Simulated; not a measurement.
# O6Li3CrC4H2, PBE: a self-consistent calculation at fixed positions

Program: an electronic-structure code (development build), plane waves with its own PAW datasets. The cell is a stack of two films. It was generated, and needn't be a real material.

## Input

Lengths are in Å, energies in eV and positions fractional. Keys for the starting density, mixing and convergence are left out.

```yaml
crystal:
  lattice:
    - [5.05819, -0.030359, -0.055996]
    - [-0.067786, -2.898905, -0.012269]
    - [-0.119712, 0.046795, 10.991717]
  atoms:
    - { symbol: O, position: [0.412816, 0.370019, 0.128646] }
    - { symbol: O, position: [0.014923, 0.670572, 0.028732] }
    - { symbol: Li, position: [0.714189, 0.007001, 0.084112] }
    - { symbol: Cr, position: [0.176943, 0.715953, 0.186916] }
    - { symbol: O, position: [0.149075, 0.369204, 0.398118] }
    - { symbol: O, position: [0.71809, 0.599833, 0.802725] }
    - { symbol: O, position: [0.581351, 0.077028, 0.352401] }
    - { symbol: O, position: [0.288288, 0.905094, 0.85789] }
    - { symbol: C, position: [0.414655, 0.289637, 0.433299] }
    - { symbol: C, position: [0.45025, 0.725943, 0.77486] }
    - { symbol: C, position: [0.507042, 0.426955, 0.557553] }
    - { symbol: C, position: [0.339589, 0.575899, 0.648015] }
    - { symbol: H, position: [0.724717, 0.364834, 0.565993] }
    - { symbol: H, position: [0.130669, 0.63865, 0.642329] }
    - { symbol: Li, position: [0.982747, 0.932201, 0.328591] }
    - { symbol: Li, position: [0.883938, 0.066251, 0.878428] }
kpoints:
  mp_grid: { grid: [4, 6, 2], shift: [0.5, 0.5, 0.5] }
magnetization:
  spin_polarized: false
scf:
  occupations: { method: fermi_dirac }
  lower_state_search: "off"
hamiltonian:
  pseudopotentials: { kind: paw }
  xc: pbe
basis:
  ecutwfc: 420
```

## Result

- Free energy: -8427.4358 eV per cell, -526.7147 eV per atom (its zero depends on the PAW datasets)
- Energy extrapolated to zero smearing: -8427.3228 eV per cell
- Valence electrons: 77
- k-points at the start of the run: 24
- Spin: not polarised

Electrons near each atom are the smooth valence density's integral over a sphere (radii in Å: O 0.95, Li 1.40, Cr 1.40, C 1.06, H 0.66). The spheres may overlap, only waves up to 11 Å⁻¹ are summed, and the values aren't ionic charges.

| Atom | Electrons |
|---|---|
| O 1 | 5.62 |
| O 2 | 5.51 |
| Li 3 | 3.15 |
| Cr 4 | 14.06 |
| O 5 | 5.81 |
| O 6 | 5.77 |
| O 7 | 5.74 |
| O 8 | 5.76 |
| C 9 | 4.67 |
| C 10 | 4.65 |
| C 11 | 4.52 |
| C 12 | 4.45 |
| H 13 | 0.82 |
| H 14 | 0.88 |
| Li 15 | 4.40 |
| Li 16 | 3.67 |

Long-wave Fourier components of the smooth valence density, as its integral over the cell times exp(-iG·r), in electrons:

| h k l | d, Å | Re | Im |
|---|---|---|---|
| 0 0 1 | 10.989 | 5.42 | -9.93 |
| 0 0 2 | 5.495 | -8.03 | 2.22 |
| 1 0 0 | 5.057 | -4.45 | -16.4 |
| 1 0 -1 | 4.633 | 18.8 | 6.08 |
| 1 0 1 | 4.556 | -1.67 | -7.77 |
| 1 0 -2 | 3.763 | 9.43 | 3.41 |
| 1 0 2 | 3.680 | -4.71 | 3.93 |
| 0 0 3 | 3.663 | -11.0 | -9.43 |
| 1 0 -3 | 2.998 | 1.81 | 4.42 |
| 1 0 3 | 2.936 | 7.04 | 10.5 |
| 0 1 0 | 2.899 | -6.58 | 9.23 |
| 0 1 -1 | 2.809 | 5.88 | 13.9 |
| 0 1 1 | 2.797 | -1.20 | 10.8 |
| 0 0 4 | 2.747 | -15.0 | -2.82 |

This state isn't known to be the ground state.
